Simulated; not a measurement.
# AuBe2, PBE: a self-consistent calculation at fixed positions

Program: an electronic-structure code (development build), plane waves with its own PAW datasets. The cell is a known structure type with other elements put in, at an estimated volume. It was generated, and needn't be a real material.

## Input

Lengths are in Å, energies in eV and positions fractional. Keys for the starting density, mixing and convergence are left out.

```yaml
crystal:
  lattice:
    - [0.0, 2.569839, 2.569839]
    - [2.569839, 0.0, 2.569839]
    - [2.569839, 2.569839, 0.0]
  atoms:
    - { symbol: Au, position: [0.0, 0.0, 0.0] }
    - { symbol: Be, position: [0.25, 0.25, 0.25] }
    - { symbol: Be, position: [0.75, 0.75, 0.75] }
kpoints:
  mp_grid: { grid: [6, 6, 6], shift: [0.0, 0.0, 0.0] }
magnetization:
  spin_polarized: false
scf:
  occupations: { method: fermi_dirac }
  lower_state_search: "off"
hamiltonian:
  pseudopotentials: { kind: paw }
  xc: pbe
basis:
  ecutwfc: 420
```

## Result

- Free energy: -13333.9782 eV per cell, -4444.6594 eV per atom (its zero depends on the PAW datasets)
- Energy extrapolated to zero smearing: -13333.9687 eV per cell
- Valence electrons: 23
- k-points at the start of the run: 16
- Spin: not polarised

Electrons near each atom are the smooth valence density's integral over a sphere (radii in Å: Au 1.40, Be 1.31). The spheres may overlap, only waves up to 11 Å⁻¹ are summed, and the values aren't ionic charges.

| Atom | Electrons |
|---|---|
| Au 1 | 18.47 |
| Be 2 | 2.64 |
| Be 3 | 2.64 |

Long-wave Fourier components of the smooth valence density, as its integral over the cell times exp(-iG·r), in electrons:

| h k l | d, Å | Re | Im |
|---|---|---|---|
| 0 0 1 | 2.967 | 11.5 | 0.00 |
| 0 1 0 | 2.967 | 11.5 | 0.00 |
| 1 0 0 | 2.967 | 11.5 | 0.00 |
| 1 1 1 | 2.967 | 11.5 | 0.00 |
| 0 1 1 | 2.570 | 9.27 | 0.00 |
| 1 0 1 | 2.570 | 9.27 | 0.00 |
| 1 1 0 | 2.570 | 9.27 | 0.00 |
| 0 1 -1 | 1.817 | 5.81 | 0.00 |
| 1 0 -1 | 1.817 | 5.81 | 0.00 |
| 1 1 2 | 1.817 | 5.81 | 0.00 |
| 1 2 1 | 1.817 | 5.81 | 0.00 |
| 1 -1 0 | 1.817 | 5.81 | 0.00 |
| 2 1 1 | 1.817 | 5.81 | 0.00 |
| 0 1 2 | 1.550 | 4.04 | 0.00 |

This state isn't known to be the ground state.
